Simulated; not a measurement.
# Cu4Dy4Mg2, LDA: a self-consistent calculation at fixed positions

Program: an electronic-structure code (development build), plane waves with its own PAW datasets. The cell is a known structure type with other elements put in, at an estimated volume. It was generated, and needn't be a real material.

## Input

Lengths are in Å, energies in eV and positions fractional. Keys for the starting density, mixing and convergence are left out.

```yaml
crystal:
  lattice:
    - [7.56982633, 0.0, 0.0]
    - [0.0, 7.56982633, 0.0]
    - [0.0, 0.0, 3.78744575]
  atoms:
    - { symbol: Cu, position: [0.3805, 0.8805, 0.0] }
    - { symbol: Cu, position: [0.1195, 0.3805, 0.0] }
    - { symbol: Cu, position: [0.6195, 0.1195, 0.0] }
    - { symbol: Cu, position: [0.8805, 0.6195, 0.0] }
    - { symbol: Dy, position: [0.17368, 0.67368, 0.5] }
    - { symbol: Dy, position: [0.32632, 0.17368, 0.5] }
    - { symbol: Dy, position: [0.82632, 0.32632, 0.5] }
    - { symbol: Dy, position: [0.67368, 0.82632, 0.5] }
    - { symbol: Mg, position: [0.0, 0.0, 0.0] }
    - { symbol: Mg, position: [0.5, 0.5, 0.0] }
kpoints:
  mp_grid: { grid: [3, 3, 5], shift: [0.0, 0.0, 0.0] }
magnetization:
  spin_polarized: false
scf:
  occupations: { method: fermi_dirac }
  lower_state_search: "off"
hamiltonian:
  pseudopotentials: { kind: paw }
  xc: lda
basis:
  ecutwfc: 420
```

## Result

- Free energy: -71577.7154 eV per cell, -7157.7715 eV per atom (its zero depends on the PAW datasets)
- Energy extrapolated to zero smearing: -71576.1610 eV per cell
- Valence electrons: 176
- k-points at the start of the run: 9
- Spin: not polarised

Electrons near each atom are the smooth valence density's integral over a sphere (radii in Å: Cu 1.40, Dy 1.40, Mg 1.40). The spheres may overlap, only waves up to 11 Å⁻¹ are summed, and the values aren't ionic charges.

| Atom | Electrons |
|---|---|
| Cu 1 | 18.54 |
| Cu 2 | 18.54 |
| Cu 3 | 18.54 |
| Cu 4 | 18.54 |
| Dy 5 | 17.89 |
| Dy 6 | 17.89 |
| Dy 7 | 17.89 |
| Dy 8 | 17.89 |
| Mg 9 | 8.97 |
| Mg 10 | 8.97 |

Long-wave Fourier components of the smooth valence density, as its integral over the cell times exp(-iG·r), in electrons:

| h k l | d, Å | Re | Im |
|---|---|---|---|
| 1 1 0 | 5.353 | -34.0 | 0.00 |
| 1 -1 0 | 5.353 | -34.0 | 0.00 |
| 0 0 1 | 3.787 | 21.1 | 0.00 |
| 0 2 0 | 3.785 | -13.5 | 0.00 |
| 2 0 0 | 3.785 | -13.5 | 0.00 |
| 1 2 0 | 3.385 | 1.91 | 0.00 |
| 1 -2 0 | 3.385 | -1.91 | 0.00 |
| 2 1 0 | 3.385 | -1.91 | 0.00 |
| 2 -1 0 | 3.385 | 1.91 | 0.00 |
| 1 1 1 | 3.092 | -6.14 | 0.00 |
| 1 1 -1 | 3.092 | -6.14 | 0.00 |
| 1 -1 1 | 3.092 | -6.14 | 0.00 |
| 1 -1 -1 | 3.092 | -6.14 | 0.00 |
| 0 2 1 | 2.677 | 43.9 | 0.00 |

This state isn't known to be the ground state.
